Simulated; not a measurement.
# Os2Sb4, a composed functional: a self-consistent calculation at fixed positions

Program: an electronic-structure code (development build), plane waves with its own PAW datasets. The cell is a crystal's, with a point defect. It was generated, and needn't be a real material.

## Input

Lengths are in Å, energies in eV and positions fractional. Keys for the starting density, mixing and convergence are left out.

```yaml
crystal:
  lattice:
    - [5.826869, 0.007393, -0.010027]
    - [0.00832, 6.540442, 0.017106]
    - [-0.005421, 0.008218, 3.151199]
  atoms:
    - { symbol: Os, position: [0.186272, 0.351806, 0.002697] }
    - { symbol: Sb, position: [0.813493, 0.645529, 0.993432] }
    - { symbol: Sb, position: [0.677507, 0.152711, 0.509463] }
    - { symbol: Sb, position: [0.328262, 0.867187, 0.509034] }
    - { symbol: Os, position: [0.992704, 0.003184, 0.030304] }
    - { symbol: Sb, position: [0.502539, 0.495822, 0.493773] }
kpoints:
  mp_grid: { grid: [2, 2, 4], shift: [0, 0, 0] }
magnetization:
  spin_polarized: false
scf:
  occupations: { method: cold, width: 0.033 }
hamiltonian:
  pseudopotentials: { kind: paw }
  xc:
    exchange: hjs_pbesol
    correlation: pbesol
    exx: { coeff: 0.318, omega: 0.197 }
basis:
  ecutwfc: 420
```

## Result

The hybrid ran on the mesh above. Its free energy and density were then corrected to a 3×3×6 mesh, by adding the change that a PBEsol run showed between the two meshes.

- Free energy: -48345.2206 eV per cell, -8057.5368 eV per atom (its zero depends on the PAW datasets)
- Valence electrons: 92
- k-points at the start of the run: 12
- Spin: not polarised

Electrons near each atom are the smooth valence density's integral over a sphere (radii in Å: Os 1.40, Sb 1.40). The spheres may overlap, only waves up to 11 Å⁻¹ are summed, and the values aren't ionic charges.

| Atom | Electrons |
|---|---|
| Os 1 | 14.81 |
| Sb 2 | 13.43 |
| Sb 3 | 13.46 |
| Sb 4 | 13.32 |
| Os 5 | 15.14 |
| Sb 6 | 13.80 |

Long-wave Fourier components of the smooth valence density, as its integral over the cell times exp(-iG·r), in electrons:

| h k l | d, Å | Re | Im |
|---|---|---|---|
| 0 1 0 | 6.540 | 0.87 | -2.61 |
| 1 0 0 | 5.827 | -0.28 | 0.12 |
| 1 1 0 | 4.356 | 9.91 | -0.23 |
| 1 -1 0 | 4.345 | 13.0 | -0.02 |
| 0 2 0 | 3.270 | 10.0 | 1.01 |
| 0 0 1 | 3.151 | 0.51 | -0.92 |
| 2 0 0 | 2.913 | -4.84 | 0.73 |
| 1 2 0 | 2.855 | 29.8 | -2.25 |
| 1 -2 0 | 2.849 | -29.7 | 0.16 |
| 0 1 1 | 2.845 | -4.28 | -0.18 |
| 0 1 -1 | 2.833 | -3.51 | 1.44 |
| 1 0 -1 | 2.776 | 31.0 | 1.78 |
| 1 0 1 | 2.768 | 30.1 | -1.49 |
| 2 1 0 | 2.664 | -18.3 | 2.18 |

This state isn't known to be the ground state.
